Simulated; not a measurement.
# ErSi2Ru3, a composed functional: a self-consistent calculation at fixed positions

Program: an electronic-structure code (development build), plane waves with its own PAW datasets. The cell is a known structure type with other elements put in, at an estimated volume. It was generated, and needn't be a real material.

## Input

Lengths are in Å, energies in eV and positions fractional. Keys for the starting density, mixing and convergence are left out.

```yaml
crystal:
  lattice:
    - [2.821928, 4.88772, 0.0]
    - [-2.821928, 4.88772, 0.0]
    - [0.0, 0.0, 3.409313]
  atoms:
    - { symbol: Er, position: [0.0, 0.0, 0.0] }
    - { symbol: Si, position: [0.3333, 0.3334, 0.0] }
    - { symbol: Si, position: [0.6666, 0.6667, 0.0] }
    - { symbol: Ru, position: [0.5, 0.5, 0.5] }
    - { symbol: Ru, position: [0.5, 0.0, 0.5] }
    - { symbol: Ru, position: [0.0, 0.5, 0.5] }
kpoints:
  mp_grid: { grid: [4, 4, 5], shift: [0.0, 0.0, 0.0] }
magnetization:
  spin_polarized: false
scf:
  occupations: { method: fermi_dirac }
  lower_state_search: standard
hamiltonian:
  pseudopotentials: { kind: paw }
  xc: { exchange: r2scan, correlation: pbe }
basis:
  ecutwfc: 500
```

## Result

- Free energy: -31046.2910 eV per cell, -5174.3818 eV per atom (its zero depends on the PAW datasets)
- Energy extrapolated to zero smearing: -31046.0510 eV per cell
- Valence electrons: 78
- k-points at the start of the run: 42 (the crystal's symmetry wasn't imposed)
- Spin: not polarised

Electrons near each atom are the smooth valence density's integral over a sphere (radii in Å: Er 1.40, Si 1.40, Ru 1.40). The spheres may overlap, only waves up to 11 Å⁻¹ are summed, and the values aren't ionic charges.

| Atom | Electrons |
|---|---|
| Er 1 | 19.87 |
| Si 2 | 4.32 |
| Si 3 | 4.32 |
| Ru 4 | 15.55 |
| Ru 5 | 15.55 |
| Ru 6 | 15.55 |

Long-wave Fourier components of the smooth valence density, as the integral over the cell of the density times exp(-iG·r), in electrons:

| h k l | d, Å | Re | Im |
|---|---|---|---|
| 0 1 0 | 4.888 | 2.69 | 0.00 |
| 1 0 0 | 4.888 | 2.69 | 0.00 |
| 1 1 0 | 4.888 | 2.69 | 0.00 |
| 0 0 1 | 3.409 | -13.8 | 0.00 |
| 1 -1 0 | 2.822 | 6.36 | 0.00 |
| 1 2 0 | 2.822 | 6.36 | 0.00 |
| 2 1 0 | 2.822 | 6.36 | 0.00 |
| 0 1 1 | 2.796 | 22.0 | 0.00 |
| 0 1 -1 | 2.796 | 22.0 | 0.00 |
| 1 0 1 | 2.796 | 22.0 | 0.00 |
| 1 0 -1 | 2.796 | 22.0 | 0.00 |
| 1 1 1 | 2.796 | 22.0 | 0.00 |
| 1 1 -1 | 2.796 | 22.0 | 0.00 |
| 0 2 0 | 2.444 | 35.1 | 0.00 |

This state isn't known to be the ground state. Spin polarisation was switched off, and a magnetic state may lie much lower.
